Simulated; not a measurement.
# Sr2Ga2H2Si2, r2SCAN: a self-consistent calculation at fixed positions

Program: an electronic-structure code (development build), plane waves with its own PAW datasets. The cell is strained, with displaced atoms. It was generated, and needn't be a real material.

## Input

Lengths are in Å, energies in eV and positions fractional. Keys for the starting density, mixing and convergence are left out.

```yaml
crystal:
  lattice:
    - [5.939999, 3.544564, -0.024343]
    - [-2.015015, 3.605212, 0.087032]
    - [-0.066516, 0.081635, 4.939644]
  atoms:
    - { symbol: Sr, position: [0.003538, 0.006844, 0.98733] }
    - { symbol: Sr, position: [0.500623, 0.506858, 0.976776] }
    - { symbol: Ga, position: [0.327111, 0.991354, 0.548261] }
    - { symbol: Ga, position: [0.828652, 0.500815, 0.532332] }
    - { symbol: H, position: [0.335756, 0.010895, 0.902824] }
    - { symbol: H, position: [0.848873, 0.508036, 0.890203] }
    - { symbol: Si, position: [0.161386, 0.509883, 0.453956] }
    - { symbol: Si, position: [0.673175, 0.996969, 0.447711] }
kpoints:
  mp_grid: { grid: [3, 4, 4], shift: [0.5, 0.0, 0.5] }
magnetization:
  spin_polarized: false
scf:
  occupations: { method: fermi_dirac }
  lower_state_search: "off"
hamiltonian:
  pseudopotentials: { kind: paw }
  xc: r2scan
basis:
  ecutwfc: 500
```

## Result

- Free energy: -16004.4377 eV per cell, -2000.5547 eV per atom (its zero depends on the PAW datasets)
- Energy extrapolated to zero smearing: -16004.4366 eV per cell
- Valence electrons: 56
- k-points at the start of the run: 24
- Spin: not polarised

Electrons near each atom are the smooth valence density's integral over a sphere (radii in Å: Sr 1.40, Ga 1.40, H 0.66, Si 1.40). The spheres may overlap, only waves up to 11 Å⁻¹ are summed, and the values aren't ionic charges.

| Atom | Electrons |
|---|---|
| Sr 1 | 8.10 |
| Sr 2 | 8.09 |
| Ga 3 | 12.36 |
| Ga 4 | 12.45 |
| H 5 | 0.71 |
| H 6 | 0.70 |
| Si 7 | 3.48 |
| Si 8 | 3.47 |

Long-wave Fourier components of the smooth valence density, as the integral over the cell of the density times exp(-iG·r), in electrons:

| h k l | d, Å | Re | Im |
|---|---|---|---|
| 1 0 0 | 6.914 | 0.38 | -0.14 |
| 0 0 1 | 4.936 | -10.9 | 6.66 |
| 0 1 0 | 4.126 | -0.01 | 0.79 |
| 1 0 -1 | 4.032 | -1.24 | 0.39 |
| 1 0 1 | 4.003 | 0.70 | -1.19 |
| 1 1 0 | 3.588 | -0.48 | -16.6 |
| 1 -1 0 | 3.499 | -1.38 | -15.4 |
| 2 0 0 | 3.457 | -2.47 | 14.6 |
| 0 1 1 | 3.234 | 0.21 | -0.18 |
| 0 1 -1 | 3.102 | 0.47 | -1.12 |
| 1 1 1 | 2.949 | 22.6 | 11.2 |
| 1 -1 -1 | 2.910 | 12.6 | 14.0 |
| 1 1 -1 | 2.858 | 11.2 | 13.5 |
| 2 0 -1 | 2.842 | 23.5 | -10.3 |

This state isn't known to be the ground state.
